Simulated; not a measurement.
# Ga4Pd2Sc2, PBE: a self-consistent calculation at fixed positions

Program: an electronic-structure code (development build), plane waves with its own PAW datasets. The cell is a known structure type with other elements put in, then strained and with its atoms displaced. It was generated, and needn't be a real material.

## Input

Lengths are in Å, energies in eV and positions fractional. Keys for the starting density, mixing and convergence are left out.

```yaml
crystal:
  lattice:
    - [4.218627, -0.040386, -0.045939]
    - [2.157092, -4.961797, 0.001096]
    - [0.073592, 0.032586, -6.671332]
  atoms:
    - { symbol: Ga, position: [0.347335, 0.288134, 0.044203] }
    - { symbol: Ga, position: [0.647712, 0.725575, 0.552876] }
    - { symbol: Ga, position: [0.625473, 0.735929, 0.937452] }
    - { symbol: Ga, position: [0.367722, 0.271984, 0.445871] }
    - { symbol: Pd, position: [0.214226, 0.594331, 0.756368] }
    - { symbol: Pd, position: [0.799235, 0.407248, 0.251499] }
    - { symbol: Sc, position: [0.920653, 0.160312, 0.744938] }
    - { symbol: Sc, position: [0.087648, 0.828648, 0.254822] }
kpoints:
  mp_grid: { grid: [5, 4, 3], shift: [0.5, 0.5, 0.5] }
magnetization:
  spin_polarized: false
scf:
  occupations: { method: fermi_dirac }
  lower_state_search: "off"
hamiltonian:
  pseudopotentials: { kind: paw }
  xc: pbe
basis:
  ecutwfc: 420
```

## Result

- Free energy: -33355.1444 eV per cell, -4169.3930 eV per atom (its zero depends on the PAW datasets)
- Energy extrapolated to zero smearing: -33355.0938 eV per cell
- Valence electrons: 110
- k-points at the start of the run: 30
- Spin: not polarised

Electrons near each atom are the smooth valence density's integral over a sphere (radii in Å: Ga 1.40, Pd 1.40, Sc 1.40). The spheres may overlap, only waves up to 11 Å⁻¹ are summed, and the values aren't ionic charges.

| Atom | Electrons |
|---|---|
| Ga 1 | 12.24 |
| Ga 2 | 12.24 |
| Ga 3 | 12.23 |
| Ga 4 | 12.18 |
| Pd 5 | 17.62 |
| Pd 6 | 17.56 |
| Sc 7 | 9.45 |
| Sc 8 | 9.42 |

Long-wave Fourier components of the smooth valence density, as its integral over the cell times exp(-iG·r), in electrons:

| h k l | d, Å | Re | Im |
|---|---|---|---|
| 0 0 1 | 6.670 | -0.12 | 1.19 |
| 0 1 0 | 4.941 | -23.4 | 0.68 |
| 0 1 -1 | 3.989 | 14.7 | -0.61 |
| 0 1 1 | 3.951 | -16.5 | 1.07 |
| 1 1 0 | 3.906 | -5.27 | 0.13 |
| 1 0 0 | 3.852 | -5.86 | -1.13 |
| 1 1 1 | 3.395 | -7.66 | 0.70 |
| 1 0 1 | 3.371 | 7.58 | -4.14 |
| 1 1 -1 | 3.347 | 7.80 | -0.14 |
| 0 0 2 | 3.335 | -8.83 | 3.09 |
| 1 0 -1 | 3.301 | -8.08 | -0.80 |
| 0 1 -2 | 2.777 | 8.86 | -0.94 |
| 0 1 2 | 2.751 | 7.04 | -1.57 |
| 1 2 0 | 2.621 | 12.2 | -0.56 |

This state isn't known to be the ground state.
